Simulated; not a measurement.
# YCl5LiCs2, PBE: a self-consistent calculation at fixed positions

Program: an electronic-structure code (development build), plane waves with its own PAW datasets. The cell is a crystal's, with a point defect. It was generated, and needn't be a real material.

## Input

Lengths are in Å, energies in eV and positions fractional. Keys for the starting density, mixing and convergence are left out.

```yaml
crystal:
  lattice:
    - [-0.027393, 5.373195, 5.265796]
    - [5.225012, 0.043868, 5.194535]
    - [5.245228, 5.32215, 0.023652]
  atoms:
    - { symbol: "Y", position: [0.994566, 0.030035, 0.966639] }
    - { symbol: Cl, position: [0.720492, 0.267233, 0.229901] }
    - { symbol: Cl, position: [0.259935, 0.766009, 0.220325] }
    - { symbol: Cl, position: [0.22993, 0.769764, 0.782648] }
    - { symbol: Cl, position: [0.771958, 0.257701, 0.752122] }
    - { symbol: Cl, position: [0.229804, 0.272855, 0.735322] }
    - { symbol: Li, position: [0.507823, 0.499577, 0.493083] }
    - { symbol: Cs, position: [0.247189, 0.254085, 0.262995] }
    - { symbol: Cs, position: [0.765989, 0.748392, 0.748709] }
kpoints:
  mp_grid: { grid: [3, 3, 3], shift: [0.5, 0.5, 0.5] }
magnetization:
  spin_polarized: false
scf:
  occupations: { method: fermi_dirac }
  lower_state_search: "off"
hamiltonian:
  pseudopotentials: { kind: paw }
  xc: pbe
basis:
  ecutwfc: 420
```

## Result

- Free energy: -20808.4187 eV per cell, -2312.0465 eV per atom (its zero depends on the PAW datasets)
- Energy extrapolated to zero smearing: -20808.3737 eV per cell
- Valence electrons: 67
- k-points at the start of the run: 14
- Spin: not polarised

Electrons near each atom are the smooth valence density's integral over a sphere (radii in Å: Y 1.40, Cl 1.28, Li 1.40, Cs 1.40). The spheres may overlap, only waves up to 11 Å⁻¹ are summed, and the values aren't ionic charges.

| Atom | Electrons |
|---|---|
| Y 1 | 9.13 |
| Cl 2 | 6.25 |
| Cl 3 | 6.22 |
| Cl 4 | 6.32 |
| Cl 5 | 6.33 |
| Cl 6 | 6.28 |
| Li 7 | 2.35 |
| Cs 8 | 6.68 |
| Cs 9 | 6.68 |

Long-wave Fourier components of the smooth valence density, as its integral over the cell times exp(-iG·r), in electrons:

| h k l | d, Å | Re | Im |
|---|---|---|---|
| 1 0 0 | 6.136 | 7.96 | -5.65 |
| 1 1 1 | 6.093 | 10.6 | -5.67 |
| 0 0 1 | 6.057 | 8.14 | 7.50 |
| 0 1 0 | 6.026 | 5.44 | -7.45 |
| 1 0 1 | 5.325 | 3.59 | 5.66 |
| 0 1 1 | 5.249 | 4.46 | 2.42 |
| 1 1 0 | 5.218 | 15.0 | -2.21 |
| 2 1 1 | 3.761 | 12.4 | 1.57 |
| 1 -1 0 | 3.740 | 3.33 | 0.03 |
| 1 1 2 | 3.736 | 3.82 | 1.90 |
| 1 0 -1 | 3.717 | 12.2 | -5.02 |
| 0 1 -1 | 3.694 | 11.9 | -0.59 |
| 1 2 1 | 3.684 | 12.2 | -1.75 |
| 2 0 1 | 3.221 | 1.39 | -2.18 |

This state isn't known to be the ground state.
